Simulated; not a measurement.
# Zn6Nd2Ge3, PBE: a self-consistent calculation at fixed positions

Program: an electronic-structure code (development build), plane waves with its own PAW datasets. The cell is strained, with displaced atoms. It was generated, and needn't be a real material.

## Input

Lengths are in Å, energies in eV and positions fractional. Keys for the starting density, mixing and convergence are left out.

```yaml
crystal:
  lattice:
    - [7.871177, -0.041634, -0.130139]
    - [-3.971645, 6.393207, 0.049649]
    - [-0.069547, -0.009516, 4.370381]
  atoms:
    - { symbol: Zn, position: [0.184944, 0.996129, 0.985586] }
    - { symbol: Zn, position: [0.799118, 0.804559, 0.973679] }
    - { symbol: Zn, position: [0.998592, 0.158683, 0.984537] }
    - { symbol: Nd, position: [0.331016, 0.684392, 0.996296] }
    - { symbol: Nd, position: [0.686539, 0.333393, 0.020403] }
    - { symbol: Ge, position: [0.38532, 0.995711, 0.499808] }
    - { symbol: Ge, position: [0.607655, 0.616491, 0.504835] }
    - { symbol: Ge, position: [0.001498, 0.366824, 0.510587] }
    - { symbol: Zn, position: [0.690983, 0.96811, 0.523188] }
    - { symbol: Zn, position: [0.285653, 0.288786, 0.521743] }
    - { symbol: Zn, position: [0.026042, 0.72922, 0.499661] }
kpoints:
  mp_grid: { grid: [3, 3, 4], shift: [0.5, 0.5, 0.0] }
magnetization:
  spin_polarized: false
scf:
  occupations: { method: fermi_dirac }
  lower_state_search: "off"
hamiltonian:
  pseudopotentials: { kind: paw }
  xc: pbe
basis:
  ecutwfc: 420
```

## Result

- Free energy: -47461.2504 eV per cell, -4314.6591 eV per atom (its zero depends on the PAW datasets)
- Energy extrapolated to zero smearing: -47460.5895 eV per cell
- Valence electrons: 142
- k-points at the start of the run: 19
- Spin: not polarised

Electrons near each atom are the smooth valence density's integral over a sphere (radii in Å: Zn 1.40, Nd 1.40, Ge 1.40). The spheres may overlap, only waves up to 11 Å⁻¹ are summed, and the values aren't ionic charges.

| Atom | Electrons |
|---|---|
| Zn 1 | 11.37 |
| Zn 2 | 11.49 |
| Zn 3 | 11.44 |
| Nd 4 | 11.52 |
| Nd 5 | 11.49 |
| Ge 6 | 13.10 |
| Ge 7 | 13.06 |
| Ge 8 | 13.02 |
| Zn 9 | 11.38 |
| Zn 10 | 11.26 |
| Zn 11 | 11.22 |

Long-wave Fourier components of the smooth valence density, as its integral over the cell times exp(-iG·r), in electrons:

| h k l | d, Å | Re | Im |
|---|---|---|---|
| 1 -1 0 | 6.728 | 7.29 | 2.11 |
| 1 0 0 | 6.662 | 6.14 | -1.78 |
| 0 1 0 | 6.372 | 11.6 | 3.77 |
| 0 0 1 | 4.369 | -15.8 | 6.40 |
| 2 -1 0 | 3.934 | -11.0 | 12.5 |
| 1 -2 0 | 3.755 | -8.98 | -10.9 |
| 1 1 0 | 3.721 | -8.59 | -17.0 |
| 1 -1 -1 | 3.707 | 10.5 | -6.31 |
| 1 0 -1 | 3.705 | 10.5 | 1.35 |
| 1 -1 1 | 3.623 | 4.69 | 1.22 |
| 0 1 -1 | 3.611 | 9.54 | -2.61 |
| 1 0 1 | 3.604 | 10.9 | 4.69 |
| 0 1 1 | 3.595 | 8.56 | 2.50 |
| 2 -2 0 | 3.364 | -1.28 | 5.85 |

This state isn't known to be the ground state.
